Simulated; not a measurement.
# ThSb, r2SCAN: a self-consistent calculation at fixed positions

Program: an electronic-structure code (development build), plane waves with its own PAW datasets. The cell is a known structure type with other elements put in, then strained and with its atoms displaced. It was generated, and needn't be a real material.

## Input

Lengths are in Å, energies in eV and positions fractional. Keys for the starting density, mixing and convergence are left out.

```yaml
crystal:
  lattice:
    - [0.019603, 3.276539, 3.253299]
    - [3.345802, -0.005999, 3.2789]
    - [3.320919, 3.277258, 0.018884]
  atoms:
    - { symbol: Th, position: [0.494383, 0.528699, 0.524182] }
    - { symbol: Sb, position: [0.928051, 0.049734, 0.038571] }
kpoints:
  mp_grid: { grid: [5, 5, 5], shift: [0.5, 0.5, 0.5] }
magnetization:
  spin_polarized: false
scf:
  occupations: { method: fermi_dirac }
  lower_state_search: "off"
hamiltonian:
  pseudopotentials: { kind: paw }
  xc: r2scan
basis:
  ecutwfc: 500
```

## Result

- Free energy: -19745.6004 eV per cell, -9872.8002 eV per atom (its zero depends on the PAW datasets)
- Energy extrapolated to zero smearing: -19745.5724 eV per cell
- Valence electrons: 27
- k-points at the start of the run: 63
- Spin: not polarised

Electrons near each atom are the smooth valence density's integral over a sphere (radii in Å: Th 1.40, Sb 1.40). The spheres may overlap, only waves up to 11 Å⁻¹ are summed, and the values aren't ionic charges.

| Atom | Electrons |
|---|---|
| Th 1 | 8.41 |
| Sb 2 | 13.29 |

Long-wave Fourier components of the smooth valence density, as its integral over the cell times exp(-iG·r), in electrons:

| h k l | d, Å | Re | Im |
|---|---|---|---|
| 0 1 0 | 3.816 | 4.65 | -2.29 |
| 1 1 1 | 3.807 | 5.26 | 0.56 |
| 0 0 1 | 3.778 | 4.84 | -1.72 |
| 1 0 0 | 3.777 | 4.00 | 4.47 |
| 0 1 1 | 3.323 | 12.5 | -6.56 |
| 1 0 1 | 3.280 | 13.7 | 1.47 |
| 1 1 0 | 3.256 | 13.7 | 0.69 |
| 1 2 1 | 2.342 | 8.17 | -3.74 |
| 1 -1 0 | 2.336 | 6.98 | 5.26 |
| 1 1 2 | 2.333 | 8.33 | -3.21 |
| 0 1 -1 | 2.313 | 8.77 | -0.54 |
| 1 0 -1 | 2.310 | 7.18 | 4.77 |
| 2 1 1 | 2.308 | 8.30 | 1.86 |
| 0 2 1 | 2.007 | 2.78 | -3.87 |

This state isn't known to be the ground state.
